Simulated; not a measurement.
# Cd2Au2S4Cs2, RPBE: a self-consistent calculation at fixed positions

Program: an electronic-structure code (development build), plane waves with its own PAW datasets. The cell is strained, with displaced atoms. It was generated, and needn't be a real material.

## Input

Lengths are in Å, energies in eV and positions fractional. Keys for the starting density, mixing and convergence are left out.

```yaml
crystal:
  lattice:
    - [6.593075, -0.089503, 0.085431]
    - [3.39208, -6.99727, 0.108511]
    - [-0.078341, 0.056521, -6.094743]
  atoms:
    - { symbol: Cd, position: [0.775574, 0.9712, 0.503943] }
    - { symbol: Cd, position: [0.296369, 0.00519, 0.503049] }
    - { symbol: Au, position: [0.504887, 0.020442, 0.019734] }
    - { symbol: Au, position: [0.990779, 0.011164, 0.013299] }
    - { symbol: S, position: [0.613548, 0.803495, 0.706041] }
    - { symbol: S, position: [0.869833, 0.243245, 0.713623] }
    - { symbol: S, position: [0.377751, 0.209036, 0.26771] }
    - { symbol: S, position: [0.097985, 0.786427, 0.286356] }
    - { symbol: Cs, position: [0.245609, 0.501248, 0.778205] }
    - { symbol: Cs, position: [0.705499, 0.54119, 0.206412] }
kpoints:
  mp_grid: { grid: [3, 3, 3], shift: [0.5, 0.0, 0.0] }
magnetization:
  spin_polarized: false
scf:
  occupations: { method: fermi_dirac }
  lower_state_search: "off"
hamiltonian:
  pseudopotentials: { kind: paw }
  xc: rpbe
total_charge: -1
basis:
  ecutwfc: 420
```

## Result

- Free energy: -57830.3429 eV per cell, -5783.0343 eV per atom (its zero depends on the PAW datasets)
- Energy extrapolated to zero smearing: -57830.2827 eV per cell
- Valence electrons: 121
- k-points at the start of the run: 14
- Spin: not polarised

Electrons near each atom are the smooth valence density's integral over a sphere (radii in Å: Cd 1.40, Au 1.40, S 1.32, Cs 1.40). The spheres may overlap, only waves up to 11 Å⁻¹ are summed, and the values aren't ionic charges.

| Atom | Electrons |
|---|---|
| Cd 1 | 18.87 |
| Cd 2 | 18.89 |
| Au 3 | 18.30 |
| Au 4 | 17.92 |
| S 5 | 5.56 |
| S 6 | 5.30 |
| S 7 | 5.96 |
| S 8 | 5.50 |
| Cs 9 | 6.74 |
| Cs 10 | 6.74 |

Long-wave Fourier components of the smooth valence density, as its integral over the cell times exp(-iG·r), in electrons:

| h k l | d, Å | Re | Im |
|---|---|---|---|
| 0 1 0 | 6.950 | 61.2 | 0.82 |
| 0 0 1 | 6.092 | -3.64 | -2.66 |
| 1 1 0 | 6.018 | -6.81 | 3.50 |
| 1 0 0 | 5.893 | -3.68 | 2.30 |
| 0 1 -1 | 4.623 | -6.84 | -2.47 |
| 0 1 1 | 4.540 | -4.50 | -8.85 |
| 1 1 -1 | 4.349 | 5.98 | 0.76 |
| 1 0 -1 | 4.268 | 2.65 | -0.78 |
| 1 1 1 | 4.216 | 5.48 | 1.56 |
| 1 0 1 | 4.204 | 0.47 | 2.13 |
| 1 2 0 | 3.839 | -9.16 | 3.59 |
| 1 -1 0 | 3.743 | 2.42 | 0.04 |
| 0 2 0 | 3.475 | 49.4 | -1.26 |
| 2 1 0 | 3.295 | 18.4 | 10.4 |

This state isn't known to be the ground state.
